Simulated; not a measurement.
# Mn3NiN, PBE: a self-consistent calculation at fixed positions

Program: an electronic-structure code (development build), plane waves with its own PAW datasets. The cell is a crystal's, with a point defect. It was generated, and needn't be a real material.

## Input

Lengths are in Å, energies in eV and positions fractional. Keys for the starting density, mixing and convergence are left out.

```yaml
crystal:
  lattice:
    - [3.921018, 0.02404, 0.085511]
    - [0.02404, 3.873704, 0.028495]
    - [0.085511, 0.028495, 3.924904]
  atoms:
    - { symbol: Mn, position: [0.979755, 0.99441, 0.97813], spin: 4.5 }
    - { symbol: Mn, position: [0.98308, 0.519252, 0.532782], spin: -4.5 }
    - { symbol: Mn, position: [0.499261, 0.008701, 0.491077], spin: 4.5 }
    - { symbol: Ni, position: [0.48906, 0.50022, 0.013311], spin: -2.0 }
    - { symbol: "N", position: [0.509586, 0.523286, 0.493694] }
kpoints:
  mp_grid: { grid: [5, 5, 5], shift: [0.5, 0.5, 0.0] }
magnetization:
  spin_polarized: true
scf:
  occupations: { method: cold, width: 0.067 }
hamiltonian:
  pseudopotentials: { kind: paw }
  xc: pbe
basis:
  ecutwfc: 420
```

## Result

- Free energy: -17920.3905 eV per cell, -3584.0781 eV per atom (its zero depends on the PAW datasets)
- Energy extrapolated to zero smearing: -17920.3906 eV per cell
- Valence electrons: 68
- k-points at the start of the run: 63
- Spin: collinear
- Total spin moment of the cell: about 2.3 μB

Electrons near each atom are the smooth valence density's integral over a sphere (radii in Å: Mn 1.40, Ni 1.38, N 1.02). The spheres may overlap, only waves up to 11 Å⁻¹ are summed, and the values aren't ionic charges. The spin moments are the program's own, from other spheres that don't overlap.

| Atom | Electrons | Spin moment, μB |
|---|---|---|
| Mn 1 | 14.25 | 3.49 |
| Mn 2 | 14.88 | -2.47 |
| Mn 3 | 15.00 | 1.17 |
| Ni 4 | 18.00 | 0.14 |
| N 5 | 5.13 | 0.06 |

Long-wave Fourier components of the smooth valence density, as the integral over the cell of the density times exp(-iG·r), in electrons:

| h k l | d, Å | Re | Im |
|---|---|---|---|
| 0 0 1 | 3.922 | -0.61 | 1.99 |
| 1 0 0 | 3.918 | -7.31 | 1.93 |
| 0 1 0 | 3.873 | -6.91 | 1.79 |
| 1 0 1 | 2.834 | -0.42 | 4.36 |
| 0 1 1 | 2.776 | -0.83 | -0.72 |
| 1 1 0 | 2.771 | 6.03 | 2.46 |
| 1 -1 0 | 2.738 | 6.40 | -0.72 |
| 0 1 -1 | 2.736 | -0.25 | -0.75 |
| 1 0 -1 | 2.713 | 0.37 | -5.91 |
| 1 1 1 | 2.308 | 34.2 | 0.95 |
| 1 -1 1 | 2.267 | 34.0 | 2.58 |
| 1 -1 -1 | 2.224 | 32.8 | 4.76 |
| 1 1 -1 | 2.221 | 33.4 | 3.24 |
| 0 0 2 | 1.961 | 33.3 | -1.70 |

This state isn't known to be the ground state.
